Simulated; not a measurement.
# Mn2V2As2, r2SCAN: a self-consistent calculation at fixed positions

Program: an electronic-structure code (development build), plane waves with its own PAW datasets. The cell matches entry 1008988 of the Crystallography Open Database, at 1.022 times its volume per atom.

## Input

Lengths are in Å, energies in eV and positions fractional. Keys for the starting density, mixing and convergence are left out.

```yaml
crystal:
  lattice:
    - [3.748963, 0.0, 0.0]
    - [0.0, 3.748963, 0.0]
    - [0.0, 0.0, 6.529964]
  atoms:
    - { symbol: Mn, position: [0.0, 0.5, 0.351] }
    - { symbol: Mn, position: [0.5, 0.0, 0.649] }
    - { symbol: V, position: [0.0, 0.0, 0.0] }
    - { symbol: V, position: [0.5, 0.5, 0.0] }
    - { symbol: As, position: [0.0, 0.5, 0.727] }
    - { symbol: As, position: [0.5, 0.0, 0.273] }
kpoints:
  mp_grid: { grid: [5, 5, 3], shift: [0.5, 0.5, 0.0] }
magnetization:
  spin_polarized: false
scf:
  occupations: { method: fermi_dirac, width: 0.122 }
  lower_state_search: "off"
hamiltonian:
  pseudopotentials: { kind: paw }
  xc: r2scan
basis:
  ecutwfc: 500
```

## Result

- Free energy: -23370.5631 eV per cell, -3895.0939 eV per atom (its zero depends on the PAW datasets)
- Energy extrapolated to zero smearing: -23370.3795 eV per cell
- Valence electrons: 86
- k-points at the start of the run: 12
- Spin: not polarised

Electrons near each atom are the smooth valence density's integral over a sphere (radii in Å: Mn 1.40, V 1.40, As 1.40). The spheres may overlap, only waves up to 11 Å⁻¹ are summed, and the values aren't ionic charges.

| Atom | Electrons |
|---|---|
| Mn 1 | 14.34 |
| Mn 2 | 14.34 |
| V 3 | 12.33 |
| V 4 | 12.33 |
| As 5 | 14.40 |
| As 6 | 14.40 |

Long-wave Fourier components of the smooth valence density, as its integral over the cell times exp(-iG·r), in electrons:

| h k l | d, Å | Re | Im |
|---|---|---|---|
| 0 0 1 | 6.530 | 3.13 | 0.00 |
| 0 0 2 | 3.265 | -9.13 | 0.00 |
| 0 1 1 | 3.251 | 0.00 | -3.29 |
| 0 1 -1 | 3.251 | 0.00 | 3.29 |
| 1 0 1 | 3.251 | 0.00 | 3.29 |
| 1 0 -1 | 3.251 | 0.00 | -3.29 |
| 1 1 0 | 2.651 | -22.5 | 0.00 |
| 1 -1 0 | 2.651 | -22.5 | 0.00 |
| 0 1 2 | 2.462 | 0.00 | -12.2 |
| 0 1 -2 | 2.462 | 0.00 | 12.2 |
| 1 0 2 | 2.462 | 0.00 | 12.2 |
| 1 0 -2 | 2.462 | 0.00 | -12.2 |
| 1 1 1 | 2.456 | 27.2 | 0.00 |
| 1 1 -1 | 2.456 | 27.2 | 0.00 |

This state isn't known to be the ground state.
